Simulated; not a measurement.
# Si2Ru2Se, PBE: a self-consistent calculation at fixed positions

Program: an electronic-structure code (development build), plane waves with its own PAW datasets. The cell is a known structure type with other elements put in, then strained and with its atoms displaced. It was generated, and needn't be a real material.

## Input

Lengths are in Å, energies in eV and positions fractional. Keys for the starting density, mixing and convergence are left out.

```yaml
crystal:
  lattice:
    - [0.052568, 3.937023, -0.09094]
    - [3.973737, 0.052568, 0.033809]
    - [1.97195, 2.105624, -4.717874]
  atoms:
    - { symbol: Si, position: [0.311823, 0.426356, 0.266305] }
    - { symbol: Si, position: [0.669771, 0.635458, 0.787611] }
    - { symbol: Ru, position: [0.745734, 0.205871, 0.53609] }
    - { symbol: Ru, position: [0.255439, 0.761009, 0.500191] }
    - { symbol: Se, position: [0.00674, 0.007264, 0.023913] }
kpoints:
  mp_grid: { grid: [5, 5, 4], shift: [0.5, 0.0, 0.5] }
magnetization:
  spin_polarized: false
scf:
  occupations: { method: fermi_dirac }
  lower_state_search: "off"
hamiltonian:
  pseudopotentials: { kind: paw }
  xc: pbe
basis:
  ecutwfc: 420
```

## Result

- Free energy: -18496.2230 eV per cell, -3699.2446 eV per atom (its zero depends on the PAW datasets)
- Energy extrapolated to zero smearing: -18496.1671 eV per cell
- Valence electrons: 56
- k-points at the start of the run: 50
- Spin: not polarised

Electrons near each atom are the smooth valence density's integral over a sphere (radii in Å: Si 1.40, Ru 1.40, Se 1.40). The spheres may overlap, only waves up to 11 Å⁻¹ are summed, and the values aren't ionic charges.

| Atom | Electrons |
|---|---|
| Si 1 | 4.61 |
| Si 2 | 4.39 |
| Ru 3 | 15.72 |
| Ru 4 | 15.74 |
| Se 5 | 14.83 |

Long-wave Fourier components of the smooth valence density, as its integral over the cell times exp(-iG·r), in electrons:

| h k l | d, Å | Re | Im |
|---|---|---|---|
| 0 0 1 | 4.685 | -11.9 | 0.85 |
| 1 0 1 | 3.689 | 6.72 | -1.71 |
| 0 1 0 | 3.681 | 13.3 | 0.40 |
| 0 1 1 | 3.633 | 8.34 | -1.52 |
| 1 0 0 | 3.567 | 9.90 | -0.59 |
| 1 1 1 | 2.833 | -6.50 | -2.82 |
| 1 -1 0 | 2.757 | -5.89 | 2.40 |
| 1 0 2 | 2.504 | 12.5 | -4.04 |
| 0 1 -1 | 2.477 | 5.70 | -0.07 |
| 1 1 2 | 2.447 | 24.4 | -5.64 |
| 0 1 2 | 2.434 | 8.57 | -3.48 |
| 1 -1 1 | 2.425 | 24.1 | -4.62 |
| 1 1 0 | 2.402 | 23.7 | 0.77 |
| 1 0 -1 | 2.392 | 11.9 | 1.38 |

This state isn't known to be the ground state.
